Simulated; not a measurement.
# La2Sn4Si2Li, r2SCAN with spin-orbit coupling: a self-consistent calculation at fixed positions

Program: an electronic-structure code (development build), plane waves with its own PAW datasets. The cell is a known structure type with other elements put in, then strained and with its atoms displaced. It was generated, and needn't be a real material.

## Input

Lengths are in Å, energies in eV and positions fractional. Keys for the starting density, mixing and convergence are left out.

```yaml
crystal:
  lattice:
    - [4.35929, -0.018297, 0.008753]
    - [2.22613, -10.946229, -0.005023]
    - [-0.009226, -0.0039, -4.564536]
  atoms:
    - { symbol: La, position: [0.105672, 0.681255, 0.976954] }
    - { symbol: La, position: [0.812612, 0.333531, 0.97279] }
    - { symbol: Sn, position: [0.114693, 0.89007, 0.48695] }
    - { symbol: Sn, position: [0.907905, 0.147827, 0.491428] }
    - { symbol: Sn, position: [0.462238, 0.113954, 0.008936] }
    - { symbol: Sn, position: [0.547516, 0.868821, 0.003831] }
    - { symbol: Si, position: [0.288998, 0.436431, 0.459257] }
    - { symbol: Si, position: [0.715768, 0.558601, 0.521119] }
    - { symbol: Li, position: [0.980684, 0.020242, 0.999999] }
kpoints:
  mp_grid: { grid: [4, 2, 4], shift: [0.5, 0.0, 0.0] }
magnetization:
  noncollinear: true
  spin_orbit: true
scf:
  occupations: { method: cold, width: 0.2248 }
hamiltonian:
  pseudopotentials: { kind: paw_fr }
  xc: r2scan
basis:
  ecutwfc: 500
```

## Result

- Free energy: -38100.1343 eV per cell, -4233.3483 eV per atom (its zero depends on the PAW datasets)
- Energy extrapolated to zero smearing: -38100.1395 eV per cell
- Valence electrons: 89
- k-points at the start of the run: 16
- Spin: spinor wavefunctions, with every site's spin moment under 0.01 μB

Electrons near each atom are the smooth valence density's integral over a sphere (radii in Å: La 1.40, Sn 1.40, Si 1.40, Li 1.40). The spheres may overlap, only waves up to 11 Å⁻¹ are summed, and the values aren't ionic charges.

| Atom | Electrons |
|---|---|
| La 1 | 8.24 |
| La 2 | 8.24 |
| Sn 3 | 12.37 |
| Sn 4 | 12.41 |
| Sn 5 | 12.47 |
| Sn 6 | 12.52 |
| Si 7 | 3.11 |
| Si 8 | 3.13 |
| Li 9 | 3.50 |

Long-wave Fourier components of the smooth valence density, as its integral over the cell times exp(-iG·r), in electrons:

| h k l | d, Å | Re | Im |
|---|---|---|---|
| 0 1 0 | 10.937 | 24.2 | -1.19 |
| 0 2 0 | 5.468 | -3.07 | 0.69 |
| 0 0 1 | 4.564 | 11.2 | -0.46 |
| 1 1 0 | 4.282 | 8.83 | -3.21 |
| 1 0 0 | 4.268 | 5.13 | 1.76 |
| 0 1 1 | 4.215 | 0.83 | 0.27 |
| 0 1 -1 | 4.210 | 1.44 | 4.83 |
| 1 2 0 | 3.756 | -2.03 | -5.85 |
| 1 -1 0 | 3.728 | -13.6 | -1.80 |
| 0 3 0 | 3.646 | -15.2 | 0.65 |
| 0 2 1 | 3.507 | -4.22 | -1.27 |
| 0 2 -1 | 3.501 | -4.60 | 0.91 |
| 1 1 -1 | 3.129 | -25.8 | 3.51 |
| 1 0 -1 | 3.124 | -21.3 | 2.36 |

This state isn't known to be the ground state.
